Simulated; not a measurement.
# In4S4, r2SCAN: a self-consistent calculation at fixed positions

Program: an electronic-structure code (development build), plane waves with its own PAW datasets. The cell matches entry 1540925 of the Crystallography Open Database, at 0.993 times its volume per atom.

## Input

Lengths are in Å, energies in eV and positions fractional. Keys for the starting density, mixing and convergence are left out.

```yaml
crystal:
  lattice:
    - [4.43274926, 0.0, 0.0]
    - [0.0, 10.61744713, 0.0]
    - [0.0, 0.0, 3.93090976]
  atoms:
    - { symbol: In, position: [0.125, 0.121, 0.0] }
    - { symbol: In, position: [0.875, 0.879, 0.0] }
    - { symbol: In, position: [0.625, 0.379, 0.5] }
    - { symbol: In, position: [0.375, 0.621, 0.5] }
    - { symbol: S, position: [0.995, 0.355, 0.0] }
    - { symbol: S, position: [0.005, 0.645, 0.0] }
    - { symbol: S, position: [0.495, 0.145, 0.5] }
    - { symbol: S, position: [0.505, 0.855, 0.5] }
kpoints:
  mp_grid: { grid: [4, 2, 5], shift: [0.0, 0.0, 0.5] }
magnetization:
  spin_polarized: false
scf:
  occupations: { method: fermi_dirac }
  lower_state_search: "off"
hamiltonian:
  pseudopotentials: { kind: paw }
  xc: r2scan
basis:
  ecutwfc: 500
```

## Result

- Free energy: -26075.9924 eV per cell, -3259.4990 eV per atom (its zero depends on the PAW datasets)
- Energy extrapolated to zero smearing: -26075.9923 eV per cell
- Valence electrons: 76
- k-points at the start of the run: 18
- Spin: not polarised

Electrons near each atom are the smooth valence density's integral over a sphere (radii in Å: In 1.40, S 1.32). The spheres may overlap, only waves up to 11 Å⁻¹ are summed, and the values aren't ionic charges.

| Atom | Electrons |
|---|---|
| In 1 | 11.43 |
| In 2 | 11.43 |
| In 3 | 11.43 |
| In 4 | 11.43 |
| S 5 | 5.35 |
| S 6 | 5.35 |
| S 7 | 5.35 |
| S 8 | 5.35 |

Long-wave Fourier components of the smooth valence density, as its integral over the cell times exp(-iG·r), in electrons:

| h k l | d, Å | Re | Im |
|---|---|---|---|
| 0 2 0 | 5.309 | -2.40 | 0.00 |
| 1 1 0 | 4.091 | 9.73 | 0.00 |
| 1 -1 0 | 4.091 | 9.73 | 0.00 |
| 0 1 1 | 3.686 | 16.9 | 0.00 |
| 0 1 -1 | 3.686 | 16.9 | 0.00 |
| 1 2 0 | 3.403 | -23.8 | 0.00 |
| 1 -2 0 | 3.403 | 23.8 | 0.00 |
| 1 0 1 | 2.941 | 31.4 | 0.00 |
| 1 0 -1 | 2.941 | 31.4 | 0.00 |
| 1 1 1 | 2.834 | -13.6 | 0.00 |
| 1 1 -1 | 2.834 | -13.6 | 0.00 |
| 1 -1 1 | 2.834 | 13.6 | 0.00 |
| 1 -1 -1 | 2.834 | 13.6 | 0.00 |
| 1 3 0 | 2.766 | -4.22 | 0.00 |

This state isn't known to be the ground state.
